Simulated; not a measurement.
# SrSnHGa, r2SCAN: a self-consistent calculation at fixed positions

Program: an electronic-structure code (development build), plane waves with its own PAW datasets. The cell matches entry 4124022 of the Crystallography Open Database, at 0.983 times its volume per atom.

## Input

Lengths are in Å, energies in eV and positions fractional. Keys for the starting density, mixing and convergence are left out.

```yaml
crystal:
  lattice:
    - [4.457644, 0.0, 0.0]
    - [-2.228822, 3.860438, 0.0]
    - [0.0, 0.0, 5.161954]
  atoms:
    - { symbol: Sr, position: [0.0, 0.0, 0.0] }
    - { symbol: Sn, position: [0.3333, 0.6667, 0.4521] }
    - { symbol: H, position: [0.6667, 0.3333, 0.9366] }
    - { symbol: Ga, position: [0.6667, 0.3333, 0.6006] }
kpoints:
  mp_grid: { grid: [5, 5, 4], shift: [0.0, 0.0, 0.0] }
magnetization:
  spin_polarized: false
scf:
  occupations: { method: fermi_dirac }
  lower_state_search: "off"
hamiltonian:
  pseudopotentials: { kind: paw }
  xc: r2scan
basis:
  ecutwfc: 500
```

## Result

- Free energy: -13402.1657 eV per cell, -3350.5414 eV per atom (its zero depends on the PAW datasets)
- Energy extrapolated to zero smearing: -13402.1648 eV per cell
- Valence electrons: 38
- k-points at the start of the run: 33
- Spin: not polarised

Electrons near each atom are the smooth valence density's integral over a sphere (radii in Å: Sr 1.40, Sn 1.40, H 0.66, Ga 1.40). The spheres may overlap, only waves up to 11 Å⁻¹ are summed, and the values aren't ionic charges.

| Atom | Electrons |
|---|---|
| Sr 1 | 7.99 |
| Sn 2 | 12.38 |
| H 3 | 0.67 |
| Ga 4 | 12.16 |

Long-wave Fourier components of the smooth valence density, as its integral over the cell times exp(-iG·r), in electrons:

| h k l | d, Å | Re | Im |
|---|---|---|---|
| 0 0 1 | 5.162 | -11.9 | 3.62 |
| 0 1 0 | 3.860 | -4.64 | -0.99 |
| 1 0 0 | 3.860 | -4.64 | 0.99 |
| 1 -1 0 | 3.860 | -4.65 | -0.99 |
| 0 1 1 | 3.091 | 19.3 | -2.65 |
| 0 1 -1 | 3.091 | 4.97 | 0.54 |
| 1 0 1 | 3.091 | 4.97 | -0.54 |
| 1 0 -1 | 3.091 | 19.3 | 2.65 |
| 1 -1 1 | 3.091 | 19.3 | -2.66 |
| 1 -1 -1 | 3.091 | 4.98 | 0.54 |
| 0 0 2 | 2.581 | 12.5 | -3.54 |
| 1 1 0 | 2.229 | 16.9 | 0.00 |
| 1 -2 0 | 2.229 | 16.9 | 0.00 |
| 2 -1 0 | 2.229 | 16.9 | 0.00 |

This state isn't known to be the ground state.
